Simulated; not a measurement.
# S3Rh3Ca3, PBE0: a self-consistent calculation at fixed positions

Program: an electronic-structure code (development build), plane waves with its own PAW datasets. The cell is a known structure type with other elements put in, at an estimated volume. It was generated, and needn't be a real material.

## Input

Lengths are in Å, energies in eV and positions fractional. Keys for the starting density, mixing and convergence are left out.

```yaml
crystal:
  lattice:
    - [3.769646, 6.529216, 0.0]
    - [-3.769646, 6.529216, 0.0]
    - [0.0, 0.0, 3.691122]
  atoms:
    - { symbol: S, position: [0.7349, 0.2651, 0.5] }
    - { symbol: S, position: [0.2651, 0.0, 0.5] }
    - { symbol: S, position: [0.0, 0.7349, 0.5] }
    - { symbol: Rh, position: [0.3333, 0.3334, 0.5] }
    - { symbol: Rh, position: [0.6667, 0.6666, 0.5] }
    - { symbol: Ca, position: [0.40225, 0.59775, 0.0] }
    - { symbol: Ca, position: [0.59775, 0.0, 0.0] }
    - { symbol: Ca, position: [0.0, 0.40225, 0.0] }
    - { symbol: Rh, position: [0.0, 0.0, 0.0] }
kpoints:
  mp_grid: { grid: [2, 2, 3], shift: [0, 0, 0] }
magnetization:
  spin_polarized: false
scf:
  occupations: { method: fermi_dirac }
hamiltonian:
  pseudopotentials: { kind: paw }
  xc: pbe0
basis:
  ecutwfc: 420
```

## Result

The hybrid ran on the mesh above. Its free energy and density were then corrected to a 3×3×5 mesh, by adding the change that a PBE run showed between the two meshes.

- Free energy: -27380.2834 eV per cell, -3042.2537 eV per atom (its zero depends on the PAW datasets)
- Valence electrons: 99
- k-points at the start of the run: 6
- Spin: not polarised

Electrons near each atom are the smooth valence density's integral over a sphere (radii in Å: S 1.32, Rh 1.40, Ca 1.40). The spheres may overlap, only waves up to 11 Å⁻¹ are summed, and the values aren't ionic charges.

| Atom | Electrons |
|---|---|
| S 1 | 5.18 |
| S 2 | 5.18 |
| S 3 | 5.18 |
| Rh 4 | 16.21 |
| Rh 5 | 16.21 |
| Ca 6 | 8.46 |
| Ca 7 | 8.46 |
| Ca 8 | 8.46 |
| Rh 9 | 15.98 |

Long-wave Fourier components of the smooth valence density, as its integral over the cell times exp(-iG·r), in electrons:

| h k l | d, Å | Re | Im |
|---|---|---|---|
| 0 1 0 | 6.529 | -1.40 | 0.00 |
| 1 1 0 | 6.529 | -1.40 | -0.01 |
| 1 0 0 | 6.529 | -1.40 | -0.01 |
| 1 2 0 | 3.770 | 25.2 | 6.10 |
| 1 -1 0 | 3.770 | 25.2 | 6.10 |
| 2 1 0 | 3.770 | 25.2 | -6.04 |
| 0 0 1 | 3.691 | -3.42 | 0.00 |
| 0 2 0 | 3.265 | 7.01 | 0.00 |
| 2 2 0 | 3.265 | 6.92 | 0.00 |
| 2 0 0 | 3.265 | 6.92 | 0.00 |
| 0 1 1 | 3.213 | 16.7 | 0.00 |
| 0 1 -1 | 3.213 | 16.7 | 0.00 |
| 1 0 1 | 3.213 | 16.7 | 0.01 |
| 1 0 -1 | 3.213 | 16.7 | 0.01 |

This state isn't known to be the ground state.
